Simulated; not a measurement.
# O6Cr2, PBEsol with spin-orbit coupling: a self-consistent calculation at fixed positions

Program: an electronic-structure code (development build), plane waves with its own PAW datasets. The cell is strained, with displaced atoms. It was generated, and needn't be a real material.

## Input

Lengths are in Å, energies in eV and positions fractional. Keys for the starting density, mixing and convergence are left out.

```yaml
crystal:
  lattice:
    - [2.45134372, 4.26379293, -0.01805574]
    - [2.54252817, -4.31482511, -0.07301903]
    - [0.10921745, -0.03688842, -5.89794922]
  atoms:
    - { symbol: O, position: [0.11631478, 0.44810553, 0.76353638] }
    - { symbol: O, position: [0.47637338, 0.16279583, 0.24999058] }
    - { symbol: Cr, position: [0.90707216, 0.09832639, 0.75561434], spin: 3, spin_axis: [0.01851, -0.00625, -0.99981] }
    - { symbol: Cr, position: [0.11805802, 0.9186285, 0.24379318], spin: 3, spin_axis: [0.01851, -0.00625, -0.99981] }
    - { symbol: O, position: [0.88092231, 0.87382929, 0.00826541] }
    - { symbol: O, position: [0.8936538, 0.89882219, 0.48776745] }
    - { symbol: O, position: [0.65965303, 0.1991709, 0.75323016] }
    - { symbol: O, position: [0.20229433, 0.65749221, 0.25121476] }
kpoints:
  mp_grid: { grid: [4, 4, 3], shift: [0.0, 0.5, 0.5] }
magnetization:
  noncollinear: true
  spin_orbit: true
scf:
  occupations: { method: fermi_dirac, width: 0.0841 }
hamiltonian:
  pseudopotentials: { kind: paw_fr }
  xc: pbesol
basis:
  ecutwfc: 420
```

## Result

- Free energy: -10058.4511 eV per cell, -1257.3064 eV per atom (its zero depends on the PAW datasets)
- Energy extrapolated to zero smearing: -10058.4509 eV per cell
- Valence electrons: 64
- k-points at the start of the run: 48
- Spin: spinor wavefunctions, with every site's spin moment under 0.01 μB

Electrons near each atom are the smooth valence density's integral over a sphere (radii in Å: O 0.95, Cr 1.40). The spheres may overlap, only waves up to 11 Å⁻¹ are summed, and the values aren't ionic charges.

| Atom | Electrons |
|---|---|
| O 1 | 5.72 |
| O 2 | 5.65 |
| Cr 3 | 16.59 |
| Cr 4 | 16.64 |
| O 5 | 5.68 |
| O 6 | 5.64 |
| O 7 | 5.72 |
| O 8 | 5.67 |

Long-wave Fourier components of the smooth valence density, as its integral over the cell times exp(-iG·r), in electrons:

| h k l | d, Å | Re | Im |
|---|---|---|---|
| 0 0 1 | 5.895 | 1.43 | -0.82 |
| 0 1 0 | 4.352 | 22.9 | -0.81 |
| 1 -1 0 | 4.288 | 3.21 | -0.36 |
| 1 0 0 | 4.276 | 22.5 | 0.62 |
| 0 1 1 | 3.567 | 17.0 | -3.68 |
| 1 0 1 | 3.503 | -17.4 | 4.90 |
| 1 -1 -1 | 3.488 | 24.8 | 0.56 |
| 1 -1 1 | 3.448 | -24.7 | -0.73 |
| 0 1 -1 | 3.439 | -17.1 | 4.22 |
| 1 0 -1 | 3.420 | 18.3 | -4.68 |
| 0 0 2 | 2.947 | -26.6 | 1.15 |
| 1 -2 0 | 2.503 | 7.48 | -13.2 |
| 1 1 0 | 2.495 | 15.9 | 15.7 |
| 0 1 2 | 2.485 | -4.43 | 10.1 |

This state isn't known to be the ground state.
